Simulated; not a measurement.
# F4Cd4O4H4, r2SCAN: a self-consistent calculation at fixed positions

Program: an electronic-structure code (development build), plane waves with its own PAW datasets. The cell is a known structure type with other elements put in, then strained and with its atoms displaced. It was generated, and needn't be a real material.

## Input

Lengths are in Å, energies in eV and positions fractional. Keys for the starting density, mixing and convergence are left out.

```yaml
crystal:
  lattice:
    - [5.981215, 0.119735, 0.03099]
    - [0.144016, 7.097047, 0.051053]
    - [-2.200438, -0.007171, 5.226993]
  atoms:
    - { symbol: F, position: [0.357588, 0.373805, 0.742255] }
    - { symbol: F, position: [0.110155, 0.904288, 0.262336] }
    - { symbol: F, position: [0.630691, 0.621656, 0.260628] }
    - { symbol: F, position: [0.884911, 0.11538, 0.742577] }
    - { symbol: Cd, position: [0.255076, 0.118239, 0.995823] }
    - { symbol: Cd, position: [0.228887, 0.635483, 0.004996] }
    - { symbol: Cd, position: [0.766762, 0.874325, 0.035252] }
    - { symbol: Cd, position: [0.744824, 0.369239, 0.995668] }
    - { symbol: O, position: [0.15467, 0.368495, 0.176571] }
    - { symbol: O, position: [0.331889, 0.865532, 0.824915] }
    - { symbol: O, position: [0.820978, 0.63682, 0.824185] }
    - { symbol: O, position: [0.661083, 0.122313, 0.176984] }
    - { symbol: H, position: [0.201457, 0.374543, 0.38081] }
    - { symbol: H, position: [0.30285, 0.870726, 0.622845] }
    - { symbol: H, position: [0.789641, 0.638912, 0.624906] }
    - { symbol: H, position: [0.688798, 0.134486, 0.377484] }
kpoints:
  mp_grid: { grid: [3, 3, 4], shift: [0.0, 0.5, 0.5] }
magnetization:
  spin_polarized: false
scf:
  occupations: { method: fermi_dirac }
  lower_state_search: "off"
hamiltonian:
  pseudopotentials: { kind: paw }
  xc: r2scan
basis:
  ecutwfc: 500
```

## Result

- Free energy: -38652.0887 eV per cell, -2415.7555 eV per atom (its zero depends on the PAW datasets)
- Energy extrapolated to zero smearing: -38652.0887 eV per cell
- Valence electrons: 136
- k-points at the start of the run: 18
- Spin: not polarised

Electrons near each atom are the smooth valence density's integral over a sphere (radii in Å: F 0.96, Cd 1.40, O 0.95, H 0.66). The spheres may overlap, only waves up to 11 Å⁻¹ are summed, and the values aren't ionic charges.

| Atom | Electrons |
|---|---|
| F 1 | 6.69 |
| F 2 | 6.74 |
| F 3 | 6.68 |
| F 4 | 6.70 |
| Cd 5 | 18.73 |
| Cd 6 | 18.62 |
| Cd 7 | 18.87 |
| Cd 8 | 18.61 |
| O 9 | 5.76 |
| O 10 | 5.77 |
| O 11 | 5.78 |
| O 12 | 5.79 |
| H 13 | 0.78 |
| H 14 | 0.77 |
| H 15 | 0.80 |
| H 16 | 0.77 |

Long-wave Fourier components of the smooth valence density, as its integral over the cell times exp(-iG·r), in electrons:

| h k l | d, Å | Re | Im |
|---|---|---|---|
| 0 1 0 | 7.092 | 3.16 | 0.62 |
| 1 0 0 | 5.521 | 4.14 | 0.20 |
| 0 0 1 | 5.238 | 74.3 | -3.32 |
| 1 0 -1 | 4.837 | -1.73 | 0.52 |
| 1 1 0 | 4.449 | 5.00 | 1.43 |
| 1 -1 0 | 4.269 | 5.93 | -3.53 |
| 0 1 1 | 4.242 | 6.06 | -1.90 |
| 0 1 -1 | 4.185 | -3.30 | 3.23 |
| 1 1 -1 | 4.042 | -5.01 | 0.07 |
| 1 -1 -1 | 3.951 | -7.57 | -1.95 |
| 0 2 0 | 3.546 | -0.62 | -0.20 |
| 1 0 1 | 3.231 | 6.04 | -0.72 |
| 1 2 0 | 3.043 | -19.6 | -0.23 |
| 1 1 1 | 2.978 | -0.09 | 3.42 |

This state isn't known to be the ground state.
